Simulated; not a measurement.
# As2I6, r2SCAN: a self-consistent calculation at fixed positions

Program: an electronic-structure code (development build), plane waves with its own PAW datasets. The cell is strained, with displaced atoms. It was generated, and needn't be a real material.

## Input

Lengths are in Å, energies in eV and positions fractional. Keys for the starting density, mixing and convergence are left out.

```yaml
crystal:
  lattice:
    - [3.172295, -2.567277, -5.620169]
    - [0.093783, 4.03617, -5.527628]
    - [5.013596, 6.599133, -0.040034]
  atoms:
    - { symbol: As, position: [0.198845, 0.611307, 0.592631] }
    - { symbol: As, position: [0.801, 0.386259, 0.411166] }
    - { symbol: I, position: [0.42712, 0.828743, 0.247389] }
    - { symbol: I, position: [0.753528, 0.176054, 0.247575] }
    - { symbol: I, position: [0.074638, 0.50551, 0.239213] }
    - { symbol: I, position: [0.569508, 0.172743, 0.759015] }
    - { symbol: I, position: [0.255935, 0.800654, 0.760631] }
    - { symbol: I, position: [0.934031, 0.48768, 0.764074] }
kpoints:
  mp_grid: { grid: [3, 4, 3], shift: [0.5, 0.5, 0.5] }
magnetization:
  spin_polarized: false
scf:
  occupations: { method: fermi_dirac, width: 0.0414 }
  lower_state_search: "off"
hamiltonian:
  pseudopotentials: { kind: paw }
  xc: r2scan
basis:
  ecutwfc: 500
```

## Result

- Free energy: -54898.4165 eV per cell, -6862.3021 eV per atom (its zero depends on the PAW datasets)
- Energy extrapolated to zero smearing: -54898.4165 eV per cell
- Valence electrons: 132
- k-points at the start of the run: 18
- Spin: not polarised

Electrons near each atom are the smooth valence density's integral over a sphere (radii in Å: As 1.40, I 1.40). The spheres may overlap, only waves up to 11 Å⁻¹ are summed, and the values aren't ionic charges.

| Atom | Electrons |
|---|---|
| As 1 | 14.01 |
| As 2 | 13.90 |
| I 3 | 15.08 |
| I 4 | 15.10 |
| I 5 | 15.09 |
| I 6 | 15.09 |
| I 7 | 15.14 |
| I 8 | 15.11 |

Long-wave Fourier components of the smooth valence density, as its integral over the cell times exp(-iG·r), in electrons:

| h k l | d, Å | Re | Im |
|---|---|---|---|
| 0 0 1 | 6.954 | -18.2 | 0.20 |
| 0 1 1 | 5.978 | 6.74 | -1.95 |
| 1 0 0 | 5.966 | 8.13 | -0.99 |
| 1 1 0 | 5.551 | 9.63 | 1.37 |
| 1 0 -1 | 5.356 | -22.7 | -0.01 |
| 1 1 1 | 5.221 | -25.4 | 0.49 |
| 0 1 0 | 5.153 | -23.3 | -0.03 |
| 0 1 2 | 4.094 | 9.74 | 0.13 |
| 1 0 1 | 3.994 | 10.0 | -0.99 |
| 1 1 -1 | 3.791 | 6.54 | 0.06 |
| 1 -1 -1 | 3.640 | -12.4 | 0.71 |
| 1 1 2 | 3.486 | 22.0 | -0.71 |
| 0 0 2 | 3.477 | -58.3 | 2.30 |
| 1 0 -2 | 3.471 | 21.9 | 1.67 |

This state isn't known to be the ground state.
